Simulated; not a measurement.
# Bi3Mg2SbAu2, RPBE: a self-consistent calculation at fixed positions

Program: an electronic-structure code (development build), plane waves with its own PAW datasets. The cell is a crystal's, with a point defect. It was generated, and needn't be a real material.

## Input

Lengths are in Å, energies in eV and positions fractional. Keys for the starting density, mixing and convergence are left out.

```yaml
crystal:
  lattice:
    - [4.433706, -0.055556, -0.011636]
    - [-0.055556, 4.415253, 0.110786]
    - [-0.025008, 0.238108, 9.171433]
  atoms:
    - { symbol: Bi, position: [0.2941, 0.231292, 0.827158] }
    - { symbol: Bi, position: [0.747016, 0.762249, 0.145549] }
    - { symbol: Mg, position: [0.760015, 0.721318, 0.768732] }
    - { symbol: Mg, position: [0.211669, 0.164578, 0.239482] }
    - { symbol: Sb, position: [0.756215, 0.240706, 0.525005] }
    - { symbol: Bi, position: [0.324591, 0.752613, 0.473509] }
    - { symbol: Au, position: [0.748121, 0.294291, 0.989137] }
    - { symbol: Au, position: [0.240932, 0.789942, 0.025596] }
kpoints:
  mp_grid: { grid: [4, 4, 2], shift: [0.5, 0.0, 0.5] }
magnetization:
  spin_polarized: false
scf:
  occupations: { method: gaussian, width: 0.1056 }
  lower_state_search: "off"
hamiltonian:
  pseudopotentials: { kind: paw }
  xc: rpbe
basis:
  ecutwfc: 420
```

## Result

- Free energy: -73905.7369 eV per cell, -9238.2171 eV per atom (its zero depends on the PAW datasets)
- Energy extrapolated to zero smearing: -73905.7263 eV per cell
- Valence electrons: 118
- k-points at the start of the run: 16
- Spin: not polarised

Electrons near each atom are the smooth valence density's integral over a sphere (radii in Å: Bi 1.40, Mg 1.40, Sb 1.40, Au 1.40). The spheres may overlap, only waves up to 11 Å⁻¹ are summed, and the values aren't ionic charges.

| Atom | Electrons |
|---|---|
| Bi 1 | 13.09 |
| Bi 2 | 13.31 |
| Mg 3 | 8.87 |
| Mg 4 | 8.95 |
| Sb 5 | 13.10 |
| Bi 6 | 12.89 |
| Au 7 | 18.24 |
| Au 8 | 18.32 |

Long-wave Fourier components of the smooth valence density, as its integral over the cell times exp(-iG·r), in electrons:

| h k l | d, Å | Re | Im |
|---|---|---|---|
| 0 0 1 | 9.162 | 24.7 | -0.51 |
| 0 0 2 | 4.581 | 25.7 | -3.43 |
| 1 0 0 | 4.433 | -4.47 | 2.39 |
| 0 1 0 | 4.410 | 5.30 | 0.59 |
| 0 1 1 | 4.055 | 9.14 | -3.30 |
| 1 0 -1 | 3.997 | 8.75 | 3.51 |
| 1 0 1 | 3.983 | -1.75 | -2.56 |
| 0 1 -1 | 3.897 | -8.93 | 8.35 |
| 0 1 2 | 3.261 | 9.59 | -1.70 |
| 1 0 -2 | 3.193 | -15.4 | 8.13 |
| 1 0 2 | 3.179 | 8.30 | 1.22 |
| 1 -1 0 | 3.166 | -10.3 | -9.00 |
| 0 1 -2 | 3.099 | -14.9 | 2.52 |
| 1 1 0 | 3.088 | 11.5 | -13.3 |

This state isn't known to be the ground state.
